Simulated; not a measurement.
# Ba3Au3Tl2, a composed functional: a self-consistent calculation at fixed positions

Program: an electronic-structure code (development build), plane waves with its own PAW datasets. The cell is a known structure type with other elements put in, at an estimated volume. It was generated, and needn't be a real material.

## Input

Lengths are in Å, energies in eV and positions fractional. Keys for the starting density, mixing and convergence are left out.

```yaml
crystal:
  lattice:
    - [3.184489, 5.515695, 0.0]
    - [-3.184489, 5.515695, 0.0]
    - [-3.184489, 1.838562, 7.146936]
  atoms:
    - { symbol: Ba, position: [0.5, 0.0, 0.5] }
    - { symbol: Ba, position: [0.0813, 0.8374, 0.2439] }
    - { symbol: Ba, position: [0.9187, 0.1626, 0.7561] }
    - { symbol: Au, position: [0.5, 0.5, 0.0] }
    - { symbol: Au, position: [0.0, 0.5, 0.0] }
    - { symbol: Au, position: [0.5, 0.0, 0.0] }
    - { symbol: Tl, position: [0.2471, 0.5058, 0.7413] }
    - { symbol: Tl, position: [0.7529, 0.4942, 0.2587] }
kpoints:
  mp_grid: { grid: [2, 2, 2], shift: [0, 0, 0] }
magnetization:
  spin_polarized: false
scf:
  occupations: { method: cold, width: 0.0231 }
hamiltonian:
  pseudopotentials: { kind: paw }
  xc: { preset: r2scan0, exx: 0.061 }
basis:
  ecutwfc: 500
```

## Result

The hybrid ran on the mesh above. Its free energy and density were then corrected to a 4×4×3 mesh, by adding the change that an r2SCAN run showed between the two meshes.

- Free energy: -80300.7174 eV per cell, -10037.5897 eV per atom (its zero depends on the PAW datasets)
- Valence electrons: 113
- k-points at the start of the run: 4
- Spin: not polarised

Electrons near each atom are the smooth valence density's integral over a sphere (radii in Å: Ba 1.40, Au 1.40, Tl 1.40). The spheres may overlap, only waves up to 11 Å⁻¹ are summed, and the values aren't ionic charges.

| Atom | Electrons |
|---|---|
| Ba 1 | 7.30 |
| Ba 2 | 7.35 |
| Ba 3 | 7.35 |
| Au 4 | 17.93 |
| Au 5 | 17.93 |
| Au 6 | 17.93 |
| Tl 7 | 11.57 |
| Tl 8 | 11.57 |

Long-wave Fourier components of the smooth valence density, as its integral over the cell times exp(-iG·r), in electrons:

| h k l | d, Å | Re | Im |
|---|---|---|---|
| 0 0 1 | 7.147 | 43.5 | 0.00 |
| 1 1 0 | 5.342 | -10.8 | 0.00 |
| 0 1 1 | 5.342 | -10.8 | 0.00 |
| 1 0 0 | 5.342 | -10.8 | 0.00 |
| 1 1 1 | 4.905 | -23.3 | 0.00 |
| 0 1 0 | 4.905 | -23.3 | 0.00 |
| 1 0 -1 | 4.905 | -23.3 | 0.00 |
| 1 0 1 | 3.844 | 3.69 | 0.00 |
| 1 1 -1 | 3.844 | 3.69 | 0.00 |
| 0 1 2 | 3.844 | 3.69 | 0.00 |
| 0 0 2 | 3.574 | 19.5 | 0.00 |
| 0 1 -1 | 3.385 | -22.2 | 0.00 |
| 1 0 -2 | 3.385 | -22.2 | 0.00 |
| 1 1 2 | 3.385 | -22.2 | 0.00 |

This state isn't known to be the ground state.
